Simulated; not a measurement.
# Te8Ta4Pd4, PBE: a self-consistent calculation at fixed positions

Program: an electronic-structure code (development build), plane waves with its own PAW datasets. The cell is a known structure type with other elements put in, then strained and with its atoms displaced. It was generated, and needn't be a real material.

## Input

Lengths are in Å, energies in eV and positions fractional. Keys for the starting density, mixing and convergence are left out.

```yaml
crystal:
  lattice:
    - [8.121993, -0.122466, -0.136475]
    - [-0.094501, 6.423203, -0.070836]
    - [-3.723049, -0.023967, 7.12355]
  atoms:
    - { symbol: Te, position: [0.14964, 0.735138, 0.090655] }
    - { symbol: Te, position: [0.816598, 0.246739, 0.39973] }
    - { symbol: Te, position: [0.835768, 0.269043, 0.912181] }
    - { symbol: Te, position: [0.177177, 0.765689, 0.581679] }
    - { symbol: Te, position: [0.751662, 0.76064, 0.629537] }
    - { symbol: Te, position: [0.286536, 0.257859, 0.894854] }
    - { symbol: Te, position: [0.246503, 0.263116, 0.344872] }
    - { symbol: Te, position: [0.726886, 0.758965, 0.131508] }
    - { symbol: Ta, position: [0.511424, 0.507927, 0.223678] }
    - { symbol: Ta, position: [0.494414, 0.005274, 0.287416] }
    - { symbol: Ta, position: [0.488597, 0.517948, 0.775966] }
    - { symbol: Ta, position: [0.473368, 0.010283, 0.676155] }
    - { symbol: Pd, position: [0.372418, 0.65721, 0.445423] }
    - { symbol: Pd, position: [0.649476, 0.159343, 0.063609] }
    - { symbol: Pd, position: [0.613534, 0.3647, 0.576349] }
    - { symbol: Pd, position: [0.370973, 0.843375, 0.931081] }
kpoints:
  mp_grid: { grid: [3, 3, 3], shift: [0.0, 0.5, 0.0] }
magnetization:
  spin_polarized: false
scf:
  occupations: { method: fermi_dirac }
  lower_state_search: "off"
hamiltonian:
  pseudopotentials: { kind: paw }
  xc: pbe
basis:
  ecutwfc: 420
```

## Result

- Free energy: -123462.9315 eV per cell, -7716.4332 eV per atom (its zero depends on the PAW datasets)
- Energy extrapolated to zero smearing: -123462.8200 eV per cell
- Valence electrons: 252
- k-points at the start of the run: 14
- Spin: not polarised

Electrons near each atom are the smooth valence density's integral over a sphere (radii in Å: Te 1.40, Ta 1.40, Pd 1.40). The spheres may overlap, only waves up to 11 Å⁻¹ are summed, and the values aren't ionic charges.

| Atom | Electrons |
|---|---|
| Te 1 | 14.15 |
| Te 2 | 14.33 |
| Te 3 | 14.28 |
| Te 4 | 14.45 |
| Te 5 | 14.11 |
| Te 6 | 14.20 |
| Te 7 | 14.18 |
| Te 8 | 14.23 |
| Ta 9 | 11.18 |
| Ta 10 | 11.11 |
| Ta 11 | 11.25 |
| Ta 12 | 11.16 |
| Pd 13 | 17.93 |
| Pd 14 | 17.81 |
| Pd 15 | 17.82 |
| Pd 16 | 17.69 |

Long-wave Fourier components of the smooth valence density, as its integral over the cell times exp(-iG·r), in electrons:

| h k l | d, Å | Re | Im |
|---|---|---|---|
| 1 0 0 | 7.131 | -67.1 | -0.77 |
| 0 0 1 | 7.059 | -0.63 | -3.08 |
| 1 0 -1 | 6.946 | 3.21 | 5.58 |
| 0 1 0 | 6.420 | -3.26 | 1.88 |
| 1 -1 0 | 4.861 | -27.6 | -0.33 |
| 0 1 -1 | 4.804 | 22.1 | -3.99 |
| 1 -1 -1 | 4.746 | -26.2 | 1.39 |
| 0 1 1 | 4.696 | 14.2 | -6.55 |
| 1 1 0 | 4.686 | 31.2 | 0.26 |
| 1 1 -1 | 4.683 | -25.0 | -2.15 |
| 1 0 1 | 4.126 | 6.18 | -1.21 |
| 2 0 -1 | 4.058 | 7.03 | -4.00 |
| 1 0 -2 | 4.018 | -24.7 | -4.26 |
| 2 0 0 | 3.566 | -36.0 | 3.96 |

This state isn't known to be the ground state.
